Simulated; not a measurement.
# W2Mg2Ge2, r2SCAN: a self-consistent calculation at fixed positions

Program: an electronic-structure code (development build), plane waves with its own PAW datasets. The cell is a known structure type with other elements put in, at an estimated volume. It was generated, and needn't be a real material.

## Input

Lengths are in Å, energies in eV and positions fractional. Keys for the starting density, mixing and convergence are left out.

```yaml
crystal:
  lattice:
    - [4.033493, 0.0, 0.0]
    - [-2.016747, 3.493112, 0.0]
    - [0.0, 0.0, 7.376809]
  atoms:
    - { symbol: W, position: [0.0, 0.0, 0.0096] }
    - { symbol: W, position: [0.0, 0.0, 0.5096] }
    - { symbol: Mg, position: [0.3333, 0.6667, 0.25] }
    - { symbol: Mg, position: [0.6666, 0.3333, 0.75] }
    - { symbol: Ge, position: [0.3333, 0.6667, 0.7773] }
    - { symbol: Ge, position: [0.6666, 0.3333, 0.2773] }
kpoints:
  mp_grid: { grid: [5, 5, 3], shift: [0.0, 0.0, 0.5] }
magnetization:
  spin_polarized: false
scf:
  occupations: { method: fermi_dirac }
  lower_state_search: "off"
hamiltonian:
  pseudopotentials: { kind: paw }
  xc: r2scan
basis:
  ecutwfc: 500
```

## Result

- Free energy: -33246.3394 eV per cell, -5541.0566 eV per atom (its zero depends on the PAW datasets)
- Energy extrapolated to zero smearing: -33246.2468 eV per cell
- Valence electrons: 76
- k-points at the start of the run: 24
- Spin: not polarised

Electrons near each atom are the smooth valence density's integral over a sphere (radii in Å: W 1.40, Mg 1.40, Ge 1.40). The spheres may overlap, only waves up to 11 Å⁻¹ are summed, and the values aren't ionic charges.

| Atom | Electrons |
|---|---|
| W 1 | 12.08 |
| W 2 | 12.08 |
| Mg 3 | 9.56 |
| Mg 4 | 9.56 |
| Ge 5 | 13.26 |
| Ge 6 | 13.26 |

Long-wave Fourier components of the smooth valence density, as its integral over the cell times exp(-iG·r), in electrons:

| h k l | d, Å | Re | Im |
|---|---|---|---|
| 0 0 2 | 3.688 | -18.0 | 5.13 |
| 0 1 0 | 3.493 | -1.08 | 0.00 |
| 1 -1 0 | 3.493 | -1.09 | -0.01 |
| 1 0 0 | 3.493 | -1.09 | -0.01 |
| 0 1 1 | 3.157 | -4.40 | 2.95 |
| 0 1 -1 | 3.157 | 4.40 | 2.95 |
| 1 -1 1 | 3.157 | -4.40 | 2.95 |
| 1 -1 -1 | 3.157 | 4.40 | 2.95 |
| 1 0 1 | 3.157 | 4.40 | -2.95 |
| 1 0 -1 | 3.157 | -4.40 | -2.95 |
| 0 1 2 | 2.536 | 26.4 | -4.31 |
| 0 1 -2 | 2.536 | 26.4 | 4.31 |
| 1 0 2 | 2.536 | 26.4 | -4.30 |
| 1 0 -2 | 2.536 | 26.4 | 4.31 |

This state isn't known to be the ground state.
